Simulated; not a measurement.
# V2F6, r2SCAN: a self-consistent calculation at fixed positions

Program: an electronic-structure code (development build), plane waves with its own PAW datasets. The cell matches entry 1000468 of the Crystallography Open Database, at 1.009 times its volume per atom.

## Input

Lengths are in Å, energies in eV and positions fractional. Keys for the starting density, mixing and convergence are left out.

```yaml
crystal:
  lattice:
    - [2.59168716, 1.49630817, 4.49265559]
    - [-2.59168716, 1.49630817, 4.49265559]
    - [0.0, -2.99262638, 4.49265559]
  atoms:
    - { symbol: V, position: [0.0, 0.0, 0.0], spin: 2.0 }
    - { symbol: V, position: [0.5, 0.5, 0.5], spin: 2.0 }
    - { symbol: F, position: [0.6501, 0.8499, 0.25], spin: 0.0 }
    - { symbol: F, position: [0.25, 0.6501, 0.8499], spin: 0.0 }
    - { symbol: F, position: [0.8499, 0.25, 0.6501], spin: 0.0 }
    - { symbol: F, position: [0.3499, 0.1501, 0.75], spin: 0.0 }
    - { symbol: F, position: [0.75, 0.3499, 0.1501], spin: 0.0 }
    - { symbol: F, position: [0.1501, 0.75, 0.3499], spin: 0.0 }
kpoints:
  mp_grid: { grid: [4, 4, 4], shift: [0.0, 0.0, 0.0] }
magnetization:
  spin_polarized: true
scf:
  occupations: { method: fermi_dirac }
hamiltonian:
  pseudopotentials: { kind: paw }
  xc: r2scan
basis:
  ecutwfc: 500
```

## Result

- Free energy: -10701.4992 eV per cell, -1337.6874 eV per atom (its zero depends on the PAW datasets)
- Energy extrapolated to zero smearing: -10701.4845 eV per cell
- Valence electrons: 68
- k-points at the start of the run: 36 (the crystal's symmetry wasn't imposed)
- Spin: collinear
- Total spin moment of the cell: about 4.0 μB

Electrons near each atom are the smooth valence density's integral over a sphere (radii in Å: V 1.40, F 0.96). The spheres may overlap, only waves up to 11 Å⁻¹ are summed, and the values aren't ionic charges. The spin moments are the program's own, from other spheres that don't overlap.

| Atom | Electrons | Spin moment, μB |
|---|---|---|
| V 1 | 12.80 | 1.55 |
| V 2 | 12.80 | 1.55 |
| F 3 | 6.78 | 0.01 |
| F 4 | 6.78 | 0.01 |
| F 5 | 6.78 | 0.02 |
| F 6 | 6.78 | 0.01 |
| F 7 | 6.78 | 0.01 |
| F 8 | 6.78 | 0.02 |

Long-wave Fourier components of the smooth valence density, as its integral over the cell times exp(-iG·r), in electrons:

| h k l | d, Å | Re | Im |
|---|---|---|---|
| 0 0 1 | 4.259 | -0.03 | 0.00 |
| 1 0 0 | 4.259 | 0.03 | 0.00 |
| 1 0 1 | 3.736 | 25.9 | 0.00 |
| 0 1 1 | 3.736 | 25.9 | 0.00 |
| 1 1 0 | 3.736 | 25.9 | 0.00 |
| 1 1 2 | 2.695 | 8.79 | 0.00 |
| 2 1 1 | 2.695 | 8.79 | 0.00 |
| 1 2 1 | 2.695 | 8.77 | 0.00 |
| 1 0 -1 | 2.592 | 1.53 | 0.00 |
| 0 1 -1 | 2.592 | 1.52 | 0.00 |
| 1 -1 0 | 2.592 | 1.52 | 0.00 |
| 1 2 2 | 2.311 | 0.04 | 0.00 |
| 2 2 1 | 2.311 | -0.04 | 0.00 |
| 2 2 2 | 2.246 | -13.9 | 0.00 |

This state isn't known to be the ground state.
